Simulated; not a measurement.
# NiP2Cr2, revPBE: a self-consistent calculation at fixed positions

Program: an electronic-structure code (development build), plane waves with its own PAW datasets. The system is an isolated atom, molecule or cluster in a periodic box.

## Input

Lengths are in Å, energies in eV and positions fractional. Keys for the starting density, mixing and convergence are left out.

```yaml
crystal:
  lattice:
    - [11.651918, 0.0, 0.0]
    - [0.0, 12.987945, 0.0]
    - [0.0, 0.0, 14.87812]
  atoms:
    - { symbol: Ni, position: [0.43912379, 0.393952578, 0.531780063], spin: 2 }
    - { symbol: P, position: [0.56087621, 0.480340304, 0.449156307] }
    - { symbol: Cr, position: [0.484946387, 0.590123976, 0.54945095], spin: 3 }
    - { symbol: Cr, position: [0.536185934, 0.606047422, 0.343903297], spin: 3 }
    - { symbol: P, position: [0.503789276, 0.462321857, 0.656096703] }
kpoints:
  mp_grid: { grid: [1, 1, 1], shift: [0.0, 0.0, 0.0] }
magnetization:
  spin_polarized: true
scf:
  occupations: { method: fermi_dirac }
hamiltonian:
  pseudopotentials: { kind: paw }
  xc: revpbe
basis:
  ecutwfc: 420
```

## Result

- Free energy: -14113.9834 eV per cell, -2822.7967 eV per atom (its zero depends on the PAW datasets)
- Energy extrapolated to zero smearing: -14113.9212 eV per cell
- Valence electrons: 56
- k-points at the start of the run: 1
- Spin: collinear
- Total spin moment of the cell: about 7.8 μB

Electrons near each atom are the smooth valence density's integral over a sphere (radii in Å: Ni 1.38, P 1.39, Cr 1.40). The spheres may overlap, only waves up to 11 Å⁻¹ are summed, and the values aren't ionic charges. The spin moments are the program's own, from other spheres that don't overlap.

| Atom | Electrons | Spin moment, μB |
|---|---|---|
| Ni 1 | 17.54 | -0.02 |
| P 2 | 4.66 | -0.19 |
| Cr 3 | 13.20 | 2.99 |
| Cr 4 | 12.92 | 3.63 |
| P 5 | 4.35 | -0.26 |

Long-wave Fourier components of the smooth valence density, as its integral over the cell times exp(-iG·r), in electrons:

| h k l | d, Å | Re | Im |
|---|---|---|---|
| 0 0 1 | 14.878 | -45.3 | -1.00 |
| 0 1 0 | 12.988 | -45.5 | 2.85 |
| 1 0 0 | 11.652 | -51.9 | -2.82 |
| 0 1 1 | 9.784 | 44.3 | 0.53 |
| 0 1 -1 | 9.784 | 29.4 | 0.20 |
| 1 0 1 | 9.174 | 46.5 | 5.02 |
| 1 0 -1 | 9.174 | 37.4 | 3.16 |
| 1 1 0 | 8.673 | 37.4 | -1.31 |
| 1 -1 0 | 8.673 | 47.1 | 5.28 |
| 1 1 1 | 7.493 | -40.7 | -2.09 |
| 1 1 -1 | 7.493 | -19.6 | -3.45 |
| 1 -1 1 | 7.493 | -34.8 | -4.16 |
| 1 -1 -1 | 7.493 | -41.5 | -2.26 |
| 0 0 2 | 7.439 | 23.1 | -3.54 |

This state isn't known to be the ground state.
